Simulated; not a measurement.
# Co3Ta, PBE: a self-consistent calculation at fixed positions

Program: an electronic-structure code (development build), plane waves with its own PAW datasets. The cell is strained, with displaced atoms. It was generated, and needn't be a real material.

## Input

Lengths are in Å, energies in eV and positions fractional. Keys for the starting density, mixing and convergence are left out.

```yaml
crystal:
  lattice:
    - [3.677244, -0.006278, -0.00755]
    - [-0.006278, 3.666865, 0.0027]
    - [-0.00755, 0.0027, 3.668672]
  atoms:
    - { symbol: Co, position: [0.986738, 0.508696, 0.502047] }
    - { symbol: Co, position: [0.525744, 0.96812, 0.488265] }
    - { symbol: Co, position: [0.52566, 0.490442, 0.976333] }
    - { symbol: Ta, position: [0.000276, 0.982743, 0.00993] }
kpoints:
  mp_grid: { grid: [5, 5, 5], shift: [0.0, 0.5, 0.5] }
magnetization:
  spin_polarized: false
scf:
  occupations: { method: fermi_dirac }
  lower_state_search: "off"
hamiltonian:
  pseudopotentials: { kind: paw }
  xc: pbe
basis:
  ecutwfc: 420
```

## Result

- Free energy: -25311.4841 eV per cell, -6327.8710 eV per atom (its zero depends on the PAW datasets)
- Energy extrapolated to zero smearing: -25311.4106 eV per cell
- Valence electrons: 64
- k-points at the start of the run: 63
- Spin: not polarised

Electrons near each atom are the smooth valence density's integral over a sphere (radii in Å: Co 1.39, Ta 1.40). The spheres may overlap, only waves up to 11 Å⁻¹ are summed, and the values aren't ionic charges.

| Atom | Electrons |
|---|---|
| Co 1 | 17.13 |
| Co 2 | 17.12 |
| Co 3 | 17.10 |
| Ta 4 | 11.47 |

Long-wave Fourier components of the smooth valence density, as its integral over the cell times exp(-iG·r), in electrons:

| h k l | d, Å | Re | Im |
|---|---|---|---|
| 1 0 0 | 3.677 | -5.45 | 5.62 |
| 0 0 1 | 3.669 | -5.90 | 0.69 |
| 0 1 0 | 3.667 | -6.05 | 3.57 |
| 1 0 -1 | 2.603 | -5.92 | 0.06 |
| 1 -1 0 | 2.601 | -5.65 | -0.64 |
| 0 1 1 | 2.595 | -5.55 | -6.09 |
| 1 1 0 | 2.592 | -6.28 | -1.34 |
| 1 0 1 | 2.592 | -6.23 | -2.02 |
| 0 1 -1 | 2.592 | -6.16 | 0.01 |
| 1 -1 -1 | 2.126 | 32.2 | -6.53 |
| 1 1 -1 | 2.119 | 33.4 | -1.78 |
| 1 -1 1 | 2.118 | 33.2 | -2.98 |
| 1 1 1 | 2.115 | 33.7 | 1.90 |
| 2 0 0 | 1.839 | 28.3 | -4.15 |

This state isn't known to be the ground state.
